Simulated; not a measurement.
# Se4Sn2Co, r2SCAN: a self-consistent calculation at fixed positions

Program: an electronic-structure code (development build), plane waves with its own PAW datasets. The cell is a known structure type with other elements put in, then strained and with its atoms displaced. It was generated, and needn't be a real material.

## Input

Lengths are in Å, energies in eV and positions fractional. Keys for the starting density, mixing and convergence are left out.

```yaml
crystal:
  lattice:
    - [0.003452, 5.814603, 0.075002]
    - [5.918398, 0.003452, 0.032426]
    - [2.928505, 2.834039, -5.665818]
  atoms:
    - { symbol: Se, position: [0.359488, 0.362966, 0.770214] }
    - { symbol: Se, position: [0.601716, 0.090306, 0.232035] }
    - { symbol: Se, position: [0.96637, 0.852016, 0.744807] }
    - { symbol: Se, position: [0.16946, 0.675487, 0.260531] }
    - { symbol: Sn, position: [0.729592, 0.220218, 0.49624] }
    - { symbol: Co, position: [0.994371, 0.975114, 0.005307] }
    - { symbol: Sn, position: [0.555886, 0.510839, 0.989306] }
kpoints:
  mp_grid: { grid: [4, 4, 3], shift: [0.5, 0.0, 0.0] }
magnetization:
  spin_polarized: true
  magnetic_field: -32.03
scf:
  occupations: { method: fermi_dirac }
hamiltonian:
  pseudopotentials: { kind: paw }
  xc: r2scan
basis:
  ecutwfc: 500
```

## Result

- Free energy: -39122.3300 eV per cell, -5588.9043 eV per atom (its zero depends on the PAW datasets)
- Energy extrapolated to zero smearing: -39122.2811 eV per cell
- Valence electrons: 109
- k-points at the start of the run: 24
- Spin: collinear
- Total spin moment of the cell: about -2.3 μB

Electrons near each atom are the smooth valence density's integral over a sphere (radii in Å: Se 1.40, Sn 1.40, Co 1.39). The spheres may overlap, only waves up to 11 Å⁻¹ are summed, and the values aren't ionic charges. The spin moments are the program's own, from other spheres that don't overlap.

| Atom | Electrons | Spin moment, μB |
|---|---|---|
| Se 1 | 15.04 | -0.02 |
| Se 2 | 15.15 | -0.02 |
| Se 3 | 15.07 | -0.03 |
| Se 4 | 14.90 | -0.03 |
| Sn 5 | 12.10 | -0.01 |
| Co 6 | 16.38 | -2.04 |
| Sn 7 | 12.25 | 0.02 |

Long-wave Fourier components of the smooth valence density, as its integral over the cell times exp(-iG·r), in electrons:

| h k l | d, Å | Re | Im |
|---|---|---|---|
| 0 0 1 | 5.718 | 17.3 | 0.00 |
| 0 1 0 | 5.280 | 10.5 | -2.38 |
| 1 0 0 | 5.237 | 3.54 | 3.73 |
| 0 1 1 | 5.232 | 6.12 | 3.43 |
| 1 0 1 | 5.128 | 6.60 | 1.52 |
| 1 1 1 | 4.149 | 10.7 | -2.17 |
| 1 -1 0 | 4.145 | 10.5 | -11.7 |
| 1 1 0 | 3.401 | 35.0 | 44.7 |
| 1 -1 -1 | 3.373 | 23.2 | -48.3 |
| 1 -1 1 | 3.339 | 38.8 | 39.6 |
| 1 1 2 | 3.317 | 23.4 | -38.5 |
| 1 0 -1 | 3.226 | 0.20 | -11.4 |
| 0 1 -1 | 3.221 | -0.22 | 14.3 |
| 0 1 2 | 3.188 | 2.56 | -17.4 |

This state isn't known to be the ground state.
